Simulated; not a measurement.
# Ba2O7YCu3, a composed functional: a self-consistent calculation at fixed positions

Program: an electronic-structure code (development build), plane waves with its own PAW datasets. The cell matches entry 1540329 of the Crystallography Open Database, at 1.046 times its volume per atom.

## Input

Lengths are in Å, energies in eV and positions fractional. Keys for the starting density, mixing and convergence are left out.

```yaml
crystal:
  lattice:
    - [3.82950597, 0.0, 0.0]
    - [0.0, 3.91511929, 0.0]
    - [0.0, 0.0, 11.44948741]
  atoms:
    - { symbol: Ba, position: [0.5, 0.5, 0.19257] }
    - { symbol: Ba, position: [0.5, 0.5, 0.80743] }
    - { symbol: O, position: [0.0, 0.5, 0.0] }
    - { symbol: O, position: [0.0, 0.0, 0.16342] }
    - { symbol: O, position: [0.0, 0.0, 0.83658] }
    - { symbol: "Y", position: [0.5, 0.5, 0.5] }
    - { symbol: O, position: [0.5, 0.0, 0.37342] }
    - { symbol: O, position: [0.5, 0.0, 0.62658] }
    - { symbol: Cu, position: [0.0, 0.0, 0.0] }
    - { symbol: Cu, position: [0.0, 0.0, 0.34259] }
    - { symbol: Cu, position: [0.0, 0.0, 0.65741] }
    - { symbol: O, position: [0.0, 0.5, 0.37305] }
    - { symbol: O, position: [0.0, 0.5, 0.62695] }
kpoints:
  mp_grid: { grid: [5, 5, 2], shift: [0.5, 0.5, 0.5] }
magnetization:
  spin_polarized: false
scf:
  occupations: { method: fermi_dirac }
  lower_state_search: "off"
hamiltonian:
  pseudopotentials: { kind: paw }
  xc: { exchange: rpw86, correlation: pbe }
basis:
  ecutwfc: 420
```

## Result

- Free energy: -39877.2108 eV per cell, -3067.4778 eV per atom (its zero depends on the PAW datasets)
- Energy extrapolated to zero smearing: -39877.1146 eV per cell
- Valence electrons: 130
- k-points at the start of the run: 9
- Spin: not polarised

Electrons near each atom are the smooth valence density's integral over a sphere (radii in Å: Ba 1.40, O 0.95, Y 1.40, Cu 1.40). The spheres may overlap, only waves up to 11 Å⁻¹ are summed, and the values aren't ionic charges.

| Atom | Electrons |
|---|---|
| Ba 1 | 7.45 |
| Ba 2 | 7.45 |
| O 3 | 5.60 |
| O 4 | 5.67 |
| O 5 | 5.67 |
| Y 6 | 8.87 |
| O 7 | 5.71 |
| O 8 | 5.71 |
| Cu 9 | 19.25 |
| Cu 10 | 19.21 |
| Cu 11 | 19.21 |
| O 12 | 5.70 |
| O 13 | 5.70 |

Long-wave Fourier components of the smooth valence density, as its integral over the cell times exp(-iG·r), in electrons:

| h k l | d, Å | Re | Im |
|---|---|---|---|
| 0 0 1 | 11.450 | -10.1 | 0.00 |
| 0 0 2 | 5.725 | 1.22 | 0.00 |
| 0 1 0 | 3.915 | 35.8 | 0.00 |
| 1 0 0 | 3.829 | 46.2 | 0.00 |
| 0 0 3 | 3.817 | 41.1 | 0.00 |
| 0 1 1 | 3.704 | 1.64 | 0.00 |
| 0 1 -1 | 3.704 | 1.64 | 0.00 |
| 1 0 1 | 3.632 | 11.8 | 0.00 |
| 1 0 -1 | 3.632 | 11.8 | 0.00 |
| 0 1 2 | 3.232 | -5.84 | 0.00 |
| 0 1 -2 | 3.232 | -5.84 | 0.00 |
| 1 0 2 | 3.183 | 3.47 | 0.00 |
| 1 0 -2 | 3.183 | 3.47 | 0.00 |
| 0 0 4 | 2.862 | -17.7 | 0.00 |

This state isn't known to be the ground state.
